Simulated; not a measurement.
# YP, PBE: a self-consistent calculation at fixed positions

Program: an electronic-structure code (development build), plane waves with its own PAW datasets. The cell is a known structure type with other elements put in, at an estimated volume. It was generated, and needn't be a real material.

## Input

Lengths are in Å, energies in eV and positions fractional. Keys for the starting density, mixing and convergence are left out.

```yaml
crystal:
  lattice:
    - [0.0, 2.904554, 2.904554]
    - [2.904554, 0.0, 2.904554]
    - [2.904554, 2.904554, 0.0]
  atoms:
    - { symbol: "Y", position: [0.0, 0.0, 0.0] }
    - { symbol: P, position: [0.5, 0.5, 0.5] }
kpoints:
  mp_grid: { grid: [5, 5, 5], shift: [0.0, 0.0, 0.0] }
magnetization:
  spin_polarized: false
scf:
  occupations: { method: fermi_dirac }
  lower_state_search: "off"
hamiltonian:
  pseudopotentials: { kind: paw }
  xc: pbe
basis:
  ecutwfc: 420
```

## Result

- Free energy: -4607.6153 eV per cell, -2303.8076 eV per atom (its zero depends on the PAW datasets)
- Energy extrapolated to zero smearing: -4607.6103 eV per cell
- Valence electrons: 16
- k-points at the start of the run: 10
- Spin: not polarised

Electrons near each atom are the smooth valence density's integral over a sphere (radii in Å: Y 1.40, P 1.39). The spheres may overlap, only waves up to 11 Å⁻¹ are summed, and the values aren't ionic charges.

| Atom | Electrons |
|---|---|
| Y 1 | 8.79 |
| P 2 | 4.55 |

Long-wave Fourier components of the smooth valence density, as the integral over the cell of the density times exp(-iG·r), in electrons:

| h k l | d, Å | Re | Im |
|---|---|---|---|
| 0 1 0 | 3.354 | 3.56 | 0.00 |
| 1 0 0 | 3.354 | 3.56 | 0.00 |
| 0 0 1 | 3.354 | 3.56 | 0.00 |
| 1 1 1 | 3.354 | 3.56 | 0.00 |
| 0 1 1 | 2.905 | 6.72 | 0.00 |
| 1 0 1 | 2.905 | 6.72 | 0.00 |
| 1 1 0 | 2.905 | 6.72 | 0.00 |
| 0 1 -1 | 2.054 | 3.35 | 0.00 |
| 1 0 -1 | 2.054 | 3.35 | 0.00 |
| 1 1 2 | 2.054 | 3.35 | 0.00 |
| 1 2 1 | 2.054 | 3.35 | 0.00 |
| 1 -1 0 | 2.054 | 3.35 | 0.00 |
| 2 1 1 | 2.054 | 3.35 | 0.00 |
| 0 2 1 | 1.752 | 2.16 | 0.00 |

This state isn't known to be the ground state.
